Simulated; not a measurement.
# Si2Mo6, r2SCAN: a self-consistent calculation at fixed positions

Program: an electronic-structure code (development build), plane waves with its own PAW datasets. The cell matches entry 1538778 of the Crystallography Open Database, at 0.968 times its volume per atom.

## Input

Lengths are in Å, energies in eV and positions fractional. Keys for the starting density, mixing and convergence are left out.

```yaml
crystal:
  lattice:
    - [4.83279106, 0.0, 0.0]
    - [0.0, 4.83279106, 0.0]
    - [0.0, 0.0, 4.83279106]
  atoms:
    - { symbol: Si, position: [0.0, 0.0, 0.0] }
    - { symbol: Si, position: [0.5, 0.5, 0.5] }
    - { symbol: Mo, position: [0.25, 0.0, 0.5] }
    - { symbol: Mo, position: [0.5, 0.75, 0.0] }
    - { symbol: Mo, position: [0.75, 0.0, 0.5] }
    - { symbol: Mo, position: [0.5, 0.25, 0.0] }
    - { symbol: Mo, position: [0.0, 0.5, 0.75] }
    - { symbol: Mo, position: [0.0, 0.5, 0.25] }
kpoints:
  mp_grid: { grid: [4, 4, 4], shift: [0.0, 0.0, 0.0] }
magnetization:
  spin_polarized: false
scf:
  occupations: { method: fermi_dirac }
  lower_state_search: "off"
hamiltonian:
  pseudopotentials: { kind: paw }
  xc: r2scan
basis:
  ecutwfc: 500
```

## Result

- Free energy: -31086.1888 eV per cell, -3885.7736 eV per atom (its zero depends on the PAW datasets)
- Energy extrapolated to zero smearing: -31086.1199 eV per cell
- Valence electrons: 92
- k-points at the start of the run: 10
- Spin: not polarised

Electrons near each atom are the smooth valence density's integral over a sphere (radii in Å: Si 1.40, Mo 1.40). The spheres may overlap, only waves up to 11 Å⁻¹ are summed, and the values aren't ionic charges.

| Atom | Electrons |
|---|---|
| Si 1 | 3.87 |
| Si 2 | 3.87 |
| Mo 3 | 13.11 |
| Mo 4 | 13.11 |
| Mo 5 | 13.11 |
| Mo 6 | 13.11 |
| Mo 7 | 13.11 |
| Mo 8 | 13.11 |

Long-wave Fourier components of the smooth valence density, as its integral over the cell times exp(-iG·r), in electrons:

| h k l | d, Å | Re | Im |
|---|---|---|---|
| 0 1 1 | 3.417 | -14.6 | 0.00 |
| 0 1 -1 | 3.417 | -14.6 | 0.00 |
| 1 0 1 | 3.417 | -14.6 | 0.00 |
| 1 0 -1 | 3.417 | -14.6 | 0.00 |
| 1 1 0 | 3.417 | -14.6 | 0.00 |
| 1 -1 0 | 3.417 | -14.6 | 0.00 |
| 0 0 2 | 2.416 | 12.8 | 0.00 |
| 0 2 0 | 2.416 | 12.8 | 0.00 |
| 2 0 0 | 2.416 | 12.8 | 0.00 |
| 0 1 2 | 2.161 | 19.8 | 0.00 |
| 0 1 -2 | 2.161 | 19.8 | 0.00 |
| 0 2 1 | 2.161 | -19.8 | 0.00 |
| 0 2 -1 | 2.161 | -19.8 | 0.00 |
| 1 0 2 | 2.161 | -19.8 | 0.00 |

This state isn't known to be the ground state.
